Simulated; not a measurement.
# Tl4Sn4, PBE: a self-consistent calculation at fixed positions

Program: an electronic-structure code (development build), plane waves with its own PAW datasets. The cell is strained, with displaced atoms. It was generated, and needn't be a real material.

## Input

Lengths are in Å, energies in eV and positions fractional. Keys for the starting density, mixing and convergence are left out.

```yaml
crystal:
  lattice:
    - [5.265444, -0.00346, -0.025344]
    - [-0.00346, 4.952185, 0.194446]
    - [-0.043381, 0.332825, 8.737399]
  atoms:
    - { symbol: Tl, position: [0.463312, 0.503914, 0.974871] }
    - { symbol: Tl, position: [0.487292, 0.548709, 0.508226] }
    - { symbol: Sn, position: [0.002588, 0.490896, 0.264949] }
    - { symbol: Sn, position: [0.026553, 0.570354, 0.748008] }
    - { symbol: Sn, position: [0.482607, 0.032692, 0.243534] }
    - { symbol: Sn, position: [0.488494, 0.97152, 0.732435] }
    - { symbol: Tl, position: [0.961008, 0.978096, 0.009238] }
    - { symbol: Tl, position: [0.022709, 0.997917, 0.472693] }
kpoints:
  mp_grid: { grid: [4, 4, 2], shift: [0.0, 0.0, 0.0] }
magnetization:
  spin_polarized: false
scf:
  occupations: { method: fermi_dirac }
  lower_state_search: "off"
hamiltonian:
  pseudopotentials: { kind: paw }
  xc: pbe
basis:
  ecutwfc: 420
```

## Result

- Free energy: -69872.1453 eV per cell, -8734.0182 eV per atom (its zero depends on the PAW datasets)
- Energy extrapolated to zero smearing: -69872.0714 eV per cell
- Valence electrons: 108
- k-points at the start of the run: 20
- Spin: not polarised

Electrons near each atom are the smooth valence density's integral over a sphere (radii in Å: Tl 1.40, Sn 1.40). The spheres may overlap, only waves up to 11 Å⁻¹ are summed, and the values aren't ionic charges.

| Atom | Electrons |
|---|---|
| Tl 1 | 11.29 |
| Tl 2 | 11.30 |
| Sn 3 | 12.12 |
| Sn 4 | 12.14 |
| Sn 5 | 12.10 |
| Sn 6 | 12.14 |
| Tl 7 | 11.26 |
| Tl 8 | 11.32 |

Long-wave Fourier components of the smooth valence density, as its integral over the cell times exp(-iG·r), in electrons:

| h k l | d, Å | Re | Im |
|---|---|---|---|
| 0 0 1 | 8.717 | -2.25 | -0.24 |
| 1 0 0 | 5.265 | -0.17 | -6.26 |
| 0 1 0 | 4.941 | 1.05 | 8.58 |
| 1 0 -1 | 4.526 | -1.63 | 6.52 |
| 1 0 1 | 4.488 | 1.34 | -1.85 |
| 0 1 1 | 4.449 | -9.13 | -4.89 |
| 0 0 2 | 4.359 | -5.03 | 2.55 |
| 0 1 -1 | 4.163 | 9.02 | 1.36 |
| 1 -1 0 | 3.604 | -4.67 | 1.02 |
| 1 1 0 | 3.602 | -3.57 | 5.36 |
| 1 -1 -1 | 3.408 | 3.22 | 1.09 |
| 0 1 2 | 3.402 | 0.42 | -3.43 |
| 1 1 1 | 3.389 | -1.51 | 9.13 |
| 1 0 -2 | 3.374 | -1.06 | -2.50 |

This state isn't known to be the ground state.
